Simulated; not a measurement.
# Si8La4, r2SCAN: a self-consistent calculation at fixed positions

Program: an electronic-structure code (development build), plane waves with its own PAW datasets. The cell is disordered. It was generated, and needn't be a real material.

## Input

Lengths are in Å, energies in eV and positions fractional. Keys for the starting density, mixing and convergence are left out.

```yaml
crystal:
  lattice:
    - [7.137975, -0.412312, 1.10522]
    - [0.427825, 5.799209, 0.637469]
    - [0.625625, -1.449999, 5.550082]
  atoms:
    - { symbol: Si, position: [0.555639, 0.164897, 0.063546] }
    - { symbol: Si, position: [0.04352, 0.755421, 0.176345] }
    - { symbol: Si, position: [0.379559, 0.30409, 0.855879] }
    - { symbol: Si, position: [0.690477, 0.650204, 0.45482] }
    - { symbol: Si, position: [0.638074, 0.093293, 0.640207] }
    - { symbol: Si, position: [0.202818, 0.009402, 0.955955] }
    - { symbol: Si, position: [0.420539, 0.839818, 0.638321] }
    - { symbol: Si, position: [0.205348, 0.668349, 0.493874] }
    - { symbol: La, position: [0.446196, 0.716228, 0.082444] }
    - { symbol: La, position: [0.868492, 0.237742, 0.235328] }
    - { symbol: La, position: [0.082444, 0.276677, 0.659814] }
    - { symbol: La, position: [0.870897, 0.808659, 0.806366] }
kpoints:
  mp_grid: { grid: [3, 3, 4], shift: [0.0, 0.0, 0.0] }
magnetization:
  spin_polarized: false
scf:
  occupations: { method: fermi_dirac }
  lower_state_search: "off"
hamiltonian:
  pseudopotentials: { kind: paw }
  xc: r2scan
basis:
  ecutwfc: 500
```

## Result

- Free energy: -30164.5206 eV per cell, -2513.7101 eV per atom (its zero depends on the PAW datasets)
- Energy extrapolated to zero smearing: -30164.4161 eV per cell
- Valence electrons: 76
- k-points at the start of the run: 19
- Spin: not polarised

Electrons near each atom are the smooth valence density's integral over a sphere (radii in Å: Si 1.40, La 1.40). The spheres may overlap, only waves up to 11 Å⁻¹ are summed, and the values aren't ionic charges.

| Atom | Electrons |
|---|---|
| Si 1 | 3.75 |
| Si 2 | 3.58 |
| Si 3 | 4.05 |
| Si 4 | 3.60 |
| Si 5 | 4.00 |
| Si 6 | 4.26 |
| Si 7 | 4.30 |
| Si 8 | 3.89 |
| La 9 | 8.66 |
| La 10 | 8.61 |
| La 11 | 8.52 |
| La 12 | 8.66 |

Long-wave Fourier components of the smooth valence density, as its integral over the cell times exp(-iG·r), in electrons:

| h k l | d, Å | Re | Im |
|---|---|---|---|
| 1 0 0 | 6.952 | 4.95 | 1.42 |
| 0 1 0 | 5.780 | 4.84 | 2.73 |
| 0 0 1 | 5.495 | 5.33 | 5.06 |
| 1 0 1 | 5.038 | -1.99 | 2.23 |
| 1 1 0 | 4.611 | 1.80 | -4.92 |
| 0 1 -1 | 4.321 | 4.17 | 0.34 |
| 1 -1 0 | 4.295 | -0.62 | 9.82 |
| 1 -1 1 | 3.970 | 4.81 | 7.21 |
| 1 0 -1 | 3.829 | -7.88 | -3.68 |
| 0 1 1 | 3.713 | 2.34 | 6.91 |
| 1 1 1 | 3.646 | -2.08 | -10.2 |
| 2 0 0 | 3.476 | 5.17 | 5.58 |
| 1 1 -1 | 3.428 | 8.69 | 11.8 |
| 2 0 1 | 3.389 | 7.57 | 7.01 |

This state isn't known to be the ground state.
